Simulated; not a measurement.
# Sm4Tl2, r2SCAN: a self-consistent calculation at fixed positions

Program: an electronic-structure code (development build), plane waves with its own PAW datasets. The cell matches entry 1527291 of the Crystallography Open Database, at 1.026 times its volume per atom.

## Input

Lengths are in Å, energies in eV and positions fractional. Keys for the starting density, mixing and convergence are left out.

```yaml
crystal:
  lattice:
    - [5.49598758, 0.0, 0.0]
    - [-2.74799379, 4.75966643, 0.0]
    - [0.0, 0.0, 6.84729462]
  atoms:
    - { symbol: Sm, position: [0.3333, 0.6667, 0.75] }
    - { symbol: Sm, position: [0.6666, 0.3333, 0.25] }
    - { symbol: Tl, position: [0.3333, 0.6667, 0.25] }
    - { symbol: Tl, position: [0.6666, 0.3333, 0.75] }
    - { symbol: Sm, position: [0.0, 0.0, 0.0] }
    - { symbol: Sm, position: [0.0, 0.0, 0.5] }
kpoints:
  mp_grid: { grid: [4, 4, 3], shift: [0.0, 0.0, 0.0] }
magnetization:
  spin_polarized: false
scf:
  occupations: { method: fermi_dirac }
  lower_state_search: standard
hamiltonian:
  pseudopotentials: { kind: paw }
  xc: r2scan
basis:
  ecutwfc: 500
```

## Result

- Free energy: -55932.1341 eV per cell, -9322.0223 eV per atom (its zero depends on the PAW datasets)
- Energy extrapolated to zero smearing: -55931.8595 eV per cell
- Valence electrons: 90
- k-points at the start of the run: 26 (the crystal's symmetry wasn't imposed)
- Spin: not polarised

Electrons near each atom are the smooth valence density's integral over a sphere (radii in Å: Sm 1.40, Tl 1.40). The spheres may overlap, only waves up to 11 Å⁻¹ are summed, and the values aren't ionic charges.

| Atom | Electrons |
|---|---|
| Sm 1 | 13.72 |
| Sm 2 | 13.72 |
| Tl 3 | 11.46 |
| Tl 4 | 11.46 |
| Sm 5 | 13.70 |
| Sm 6 | 13.70 |

Long-wave Fourier components of the smooth valence density, as its integral over the cell times exp(-iG·r), in electrons:

| h k l | d, Å | Re | Im |
|---|---|---|---|
| 0 1 0 | 4.760 | 2.04 | 0.00 |
| 1 0 0 | 4.760 | 2.03 | -0.01 |
| 1 -1 0 | 4.760 | 2.03 | -0.01 |
| 0 1 1 | 3.908 | -3.19 | -0.01 |
| 0 1 -1 | 3.908 | 3.19 | -0.01 |
| 1 0 1 | 3.908 | 3.19 | 0.01 |
| 1 0 -1 | 3.908 | -3.19 | 0.01 |
| 1 -1 1 | 3.908 | -3.19 | -0.01 |
| 1 -1 -1 | 3.908 | 3.19 | -0.01 |
| 0 0 2 | 3.424 | -16.0 | -0.01 |
| 0 1 2 | 2.779 | 30.3 | 0.01 |
| 0 1 -2 | 2.779 | 30.3 | -0.01 |
| 1 0 2 | 2.779 | 30.3 | 0.01 |
| 1 0 -2 | 2.779 | 30.3 | -0.01 |

This state isn't known to be the ground state.
